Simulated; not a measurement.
# O6H6Cu2, a composed functional: a self-consistent calculation at fixed positions

Program: an electronic-structure code (development build), plane waves with its own PAW datasets. The cell is a known structure type with other elements put in, then strained and with its atoms displaced. It was generated, and needn't be a real material.

## Input

Lengths are in Å, energies in eV and positions fractional. Keys for the starting density, mixing and convergence are left out.

```yaml
crystal:
  lattice:
    - [2.986263, 5.217751, -0.03058]
    - [-2.967943, 5.207174, -0.000429]
    - [-0.017298, -0.010271, 3.395433]
  atoms:
    - { symbol: O, position: [0.389803, 0.917959, 0.236085] }
    - { symbol: O, position: [0.086386, 0.314278, 0.76157] }
    - { symbol: O, position: [0.694675, 0.380962, 0.260399] }
    - { symbol: O, position: [0.604893, 0.086026, 0.735718] }
    - { symbol: O, position: [0.923332, 0.689348, 0.265096] }
    - { symbol: O, position: [0.295327, 0.617819, 0.755939] }
    - { symbol: H, position: [0.264121, 0.860526, 0.26102] }
    - { symbol: H, position: [0.122463, 0.133481, 0.752324] }
    - { symbol: H, position: [0.867522, 0.254968, 0.256056] }
    - { symbol: H, position: [0.736988, 0.129288, 0.749637] }
    - { symbol: H, position: [0.871875, 0.867133, 0.230895] }
    - { symbol: H, position: [0.138754, 0.738607, 0.755672] }
    - { symbol: Cu, position: [0.329438, 0.328907, 0.249213] }
    - { symbol: Cu, position: [0.678451, 0.663972, 0.755152] }
kpoints:
  mp_grid: { grid: [4, 4, 5], shift: [0.0, 0.5, 0.5] }
magnetization:
  spin_polarized: false
scf:
  occupations: { method: fermi_dirac }
  lower_state_search: "off"
hamiltonian:
  pseudopotentials: { kind: paw }
  xc:
    exchange: { pbe: { weight: 1.0, kappa: 1.167, mu: 0.245 } }
    correlation: pbesol
basis:
  ecutwfc: 420
```

## Result

- Free energy: -16807.6853 eV per cell, -1200.5489 eV per atom (its zero depends on the PAW datasets)
- Energy extrapolated to zero smearing: -16807.4394 eV per cell
- Valence electrons: 80
- k-points at the start of the run: 40
- Spin: not polarised

Electrons near each atom are the smooth valence density's integral over a sphere (radii in Å: O 0.95, H 0.66, Cu 1.40). The spheres may overlap, only waves up to 11 Å⁻¹ are summed, and the values aren't ionic charges.

| Atom | Electrons |
|---|---|
| O 1 | 5.69 |
| O 2 | 5.70 |
| O 3 | 5.75 |
| O 4 | 5.73 |
| O 5 | 5.73 |
| O 6 | 5.83 |
| H 7 | 1.04 |
| H 8 | 1.01 |
| H 9 | 1.20 |
| H 10 | 1.11 |
| H 11 | 1.11 |
| H 12 | 1.45 |
| Cu 13 | 18.04 |
| Cu 14 | 17.98 |

Long-wave Fourier components of the smooth valence density, as its integral over the cell times exp(-iG·r), in electrons:

| h k l | d, Å | Re | Im |
|---|---|---|---|
| 1 1 0 | 5.212 | -19.6 | 0.76 |
| 1 0 0 | 5.178 | -16.1 | -0.16 |
| 0 1 0 | 5.162 | -17.8 | -0.43 |
| 0 0 1 | 3.395 | 0.35 | 0.03 |
| 2 1 0 | 3.006 | 18.2 | -0.17 |
| 1 2 0 | 2.997 | 18.4 | 0.39 |
| 1 -1 0 | 2.977 | 16.5 | -1.65 |
| 1 0 -1 | 2.855 | 17.3 | -1.51 |
| 1 1 -1 | 2.853 | -16.6 | -0.75 |
| 0 1 1 | 2.844 | -17.7 | -0.34 |
| 1 1 1 | 2.837 | 15.8 | -1.61 |
| 0 1 -1 | 2.829 | 17.4 | 1.12 |
| 1 0 1 | 2.824 | -17.7 | -0.21 |
| 2 2 0 | 2.606 | -11.8 | 0.12 |

This state isn't known to be the ground state.
